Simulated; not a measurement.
# Br7PdBHg2Cs2, a composed functional: a self-consistent calculation at fixed positions

Program: an electronic-structure code (development build), plane waves with its own PAW datasets. The cell is a crystal's, with a point defect. It was generated, and needn't be a real material.

## Input

Lengths are in Å, energies in eV and positions fractional. Keys for the starting density, mixing and convergence are left out.

```yaml
crystal:
  lattice:
    - [5.643904, 3.386906, 0.00631]
    - [5.645847, -3.39015, 0.003607]
    - [3.24922, -0.004613, -9.215754]
  atoms:
    - { symbol: Br, position: [0.91825, 0.911481, 0.6892] }
    - { symbol: Br, position: [0.089348, 0.08703, 0.310207] }
    - { symbol: Pd, position: [0.002263, 0.996557, 0.99787] }
    - { symbol: Br, position: [0.34504, 0.343324, 0.50006] }
    - { symbol: Br, position: [0.64298, 0.655691, 0.503906] }
    - { symbol: B, position: [0.903246, 0.370201, 0.859111] }
    - { symbol: Br, position: [0.628359, 0.092201, 0.140667] }
    - { symbol: Br, position: [0.095469, 0.624971, 0.133704] }
    - { symbol: Br, position: [0.388063, 0.885281, 0.86889] }
    - { symbol: Hg, position: [0.128579, 0.135939, 0.609354] }
    - { symbol: Hg, position: [0.869578, 0.863675, 0.394356] }
    - { symbol: Cs, position: [0.390654, 0.404018, 0.831337] }
    - { symbol: Cs, position: [0.597535, 0.608275, 0.159864] }
kpoints:
  mp_grid: { grid: [3, 3, 2], shift: [0.0, 0.5, 0.5] }
magnetization:
  spin_polarized: false
scf:
  occupations: { method: fermi_dirac }
  lower_state_search: "off"
hamiltonian:
  pseudopotentials: { kind: paw }
  xc: { exchange: rpbe, correlation: pbe }
basis:
  ecutwfc: 420
```

## Result

- Free energy: -65682.8438 eV per cell, -5052.5264 eV per atom (its zero depends on the PAW datasets)
- Energy extrapolated to zero smearing: -65682.8314 eV per cell
- Valence electrons: 128
- k-points at the start of the run: 9
- Spin: not polarised

Electrons near each atom are the smooth valence density's integral over a sphere (radii in Å: Br 1.40, Pd 1.40, B 1.15, Hg 1.40, Cs 1.40). The spheres may overlap, only waves up to 11 Å⁻¹ are summed, and the values aren't ionic charges.

| Atom | Electrons |
|---|---|
| Br 1 | 6.23 |
| Br 2 | 6.21 |
| Pd 3 | 17.59 |
| Br 4 | 6.29 |
| Br 5 | 6.24 |
| B 6 | 2.09 |
| Br 7 | 6.27 |
| Br 8 | 6.33 |
| Br 9 | 6.26 |
| Hg 10 | 18.80 |
| Hg 11 | 18.73 |
| Cs 12 | 6.74 |
| Cs 13 | 6.76 |

Long-wave Fourier components of the smooth valence density, as its integral over the cell times exp(-iG·r), in electrons:

| h k l | d, Å | Re | Im |
|---|---|---|---|
| 0 0 1 | 9.219 | -7.32 | -2.02 |
| 0 1 0 | 5.718 | 34.7 | 3.69 |
| 1 0 0 | 5.717 | 30.6 | -2.28 |
| 1 1 1 | 5.462 | 35.7 | 2.80 |
| 1 1 0 | 5.325 | 13.7 | 2.82 |
| 0 1 1 | 5.303 | 13.9 | 3.56 |
| 1 0 1 | 5.298 | 13.1 | -2.67 |
| 0 0 2 | 4.609 | 17.0 | -3.14 |
| 1 0 -1 | 4.513 | -22.5 | -0.05 |
| 0 1 -1 | 4.512 | -16.8 | 1.21 |
| 1 1 2 | 4.252 | -11.4 | 0.48 |
| 1 1 -1 | 4.064 | 2.56 | 0.40 |
| 0 1 2 | 3.950 | -3.30 | 2.98 |
| 1 0 2 | 3.947 | 0.91 | -1.46 |

This state isn't known to be the ground state.
